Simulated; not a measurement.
# K4P4Na2In2, r2SCAN: a self-consistent calculation at fixed positions

Program: an electronic-structure code (development build), plane waves with its own PAW datasets. The cell is strained, with displaced atoms. It was generated, and needn't be a real material.

## Input

Lengths are in Å, energies in eV and positions fractional. Keys for the starting density, mixing and convergence are left out.

```yaml
crystal:
  lattice:
    - [-0.223836, -0.134117, 6.629286]
    - [6.698802, -0.038645, -0.224566]
    - [3.41803, 7.386456, -3.577653]
  atoms:
    - { symbol: K, position: [0.826662, 0.412068, 0.647242] }
    - { symbol: K, position: [0.181394, 0.580663, 0.356973] }
    - { symbol: K, position: [0.677738, 0.065666, 0.350955] }
    - { symbol: K, position: [0.32279, 0.943124, 0.64114] }
    - { symbol: P, position: [0.588851, 0.609371, 0.199515] }
    - { symbol: P, position: [0.405151, 0.385259, 0.801388] }
    - { symbol: P, position: [0.906453, 0.817356, 0.807094] }
    - { symbol: P, position: [0.096097, 0.188908, 0.189781] }
    - { symbol: Na, position: [0.251913, 0.99904, 0.00159] }
    - { symbol: Na, position: [0.74437, 0.001282, 0.996935] }
    - { symbol: In, position: [0.747231, 0.499596, 0.998032] }
    - { symbol: In, position: [0.249057, 0.499747, 0.001938] }
kpoints:
  mp_grid: { grid: [3, 3, 3], shift: [0.0, 0.5, 0.0] }
magnetization:
  spin_polarized: false
scf:
  occupations: { method: fermi_dirac }
  lower_state_search: "off"
hamiltonian:
  pseudopotentials: { kind: paw }
  xc: r2scan
basis:
  ecutwfc: 500
```

## Result

- Free energy: -23414.1600 eV per cell, -1951.1800 eV per atom (its zero depends on the PAW datasets)
- Energy extrapolated to zero smearing: -23414.1599 eV per cell
- Valence electrons: 100
- k-points at the start of the run: 14
- Spin: not polarised

Electrons near each atom are the smooth valence density's integral over a sphere (radii in Å: K 1.40, P 1.39, Na 1.40, In 1.40). The spheres may overlap, only waves up to 11 Å⁻¹ are summed, and the values aren't ionic charges.

| Atom | Electrons |
|---|---|
| K 1 | 7.84 |
| K 2 | 7.84 |
| K 3 | 7.84 |
| K 4 | 7.84 |
| P 5 | 4.47 |
| P 6 | 4.46 |
| P 7 | 4.43 |
| P 8 | 4.46 |
| Na 9 | 8.36 |
| Na 10 | 8.35 |
| In 11 | 11.52 |
| In 12 | 11.56 |

Long-wave Fourier components of the smooth valence density, as its integral over the cell times exp(-iG·r), in electrons:

| h k l | d, Å | Re | Im |
|---|---|---|---|
| 0 0 1 | 7.334 | 26.7 | 0.00 |
| 1 0 -1 | 6.125 | 0.34 | -0.17 |
| 0 1 0 | 6.116 | -8.07 | -0.91 |
| 0 1 1 | 6.053 | -7.78 | 0.28 |
| 1 0 0 | 5.938 | -0.57 | -0.34 |
| 1 -1 -1 | 4.870 | -0.40 | -0.04 |
| 1 1 0 | 4.551 | 0.53 | 0.13 |
| 1 -1 -2 | 4.096 | 7.82 | -0.45 |
| 1 -1 0 | 4.019 | -8.80 | 0.33 |
| 1 0 -2 | 4.012 | 1.00 | -0.54 |
| 0 1 -1 | 3.973 | -4.35 | -0.17 |
| 1 1 -1 | 3.934 | -8.59 | 0.42 |
| 0 1 2 | 3.921 | -4.56 | 0.20 |
| 1 0 1 | 3.856 | -0.63 | 0.74 |

This state isn't known to be the ground state.
